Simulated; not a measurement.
# I2O2Cl2, r2SCAN: a self-consistent calculation at fixed positions

Program: an electronic-structure code (development build), plane waves with its own PAW datasets. The cell is strained, with displaced atoms. It was generated, and needn't be a real material.

## Input

Lengths are in Å, energies in eV and positions fractional. Keys for the starting density, mixing and convergence are left out.

```yaml
crystal:
  lattice:
    - [3.953977, 0.106267, -0.126614]
    - [0.092098, 3.47798, -0.080387]
    - [-0.25167, -0.184368, 8.276117]
  atoms:
    - { symbol: I, position: [0.99123, 0.518475, 0.116042] }
    - { symbol: I, position: [0.506836, 0.000219, 0.869647] }
    - { symbol: O, position: [0.019913, 0.995832, 0.965184] }
    - { symbol: O, position: [0.49498, 0.484783, 0.028459] }
    - { symbol: Cl, position: [0.009314, 0.992868, 0.357771] }
    - { symbol: Cl, position: [0.508075, 0.478945, 0.655114] }
kpoints:
  mp_grid: { grid: [5, 5, 2], shift: [0.5, 0.0, 0.5] }
magnetization:
  spin_polarized: false
scf:
  occupations: { method: fermi_dirac, width: 0.0176 }
  lower_state_search: "off"
hamiltonian:
  pseudopotentials: { kind: paw }
  xc: r2scan
basis:
  ecutwfc: 500
```

## Result

- Free energy: -18348.3199 eV per cell, -3058.0533 eV per atom (its zero depends on the PAW datasets)
- Energy extrapolated to zero smearing: -18348.3184 eV per cell
- Valence electrons: 60
- k-points at the start of the run: 25
- Spin: not polarised

Electrons near each atom are the smooth valence density's integral over a sphere (radii in Å: I 1.40, O 0.95, Cl 1.28). The spheres may overlap, only waves up to 11 Å⁻¹ are summed, and the values aren't ionic charges.

| Atom | Electrons |
|---|---|
| I 1 | 15.29 |
| I 2 | 15.32 |
| O 3 | 5.78 |
| O 4 | 5.79 |
| Cl 5 | 6.21 |
| Cl 6 | 6.28 |

Long-wave Fourier components of the smooth valence density, as its integral over the cell times exp(-iG·r), in electrons:

| h k l | d, Å | Re | Im |
|---|---|---|---|
| 0 0 1 | 8.258 | 25.8 | 1.49 |
| 0 0 2 | 4.129 | 7.09 | 0.73 |
| 1 0 0 | 3.944 | -0.01 | 0.36 |
| 1 0 -1 | 3.646 | 0.54 | 21.2 |
| 1 0 1 | 3.478 | 0.15 | -20.3 |
| 0 1 0 | 3.472 | 0.15 | 0.59 |
| 0 1 -1 | 3.251 | -2.16 | -9.61 |
| 0 1 1 | 3.153 | 0.35 | 11.0 |
| 1 0 -2 | 2.943 | 1.46 | 9.17 |
| 1 0 2 | 2.769 | 2.59 | -10.0 |
| 0 0 3 | 2.753 | 0.19 | -2.01 |
| 0 1 -2 | 2.715 | -1.64 | -26.9 |
| 1 1 0 | 2.675 | -4.24 | 1.23 |
| 0 1 2 | 2.603 | -0.92 | 25.9 |

This state isn't known to be the ground state.
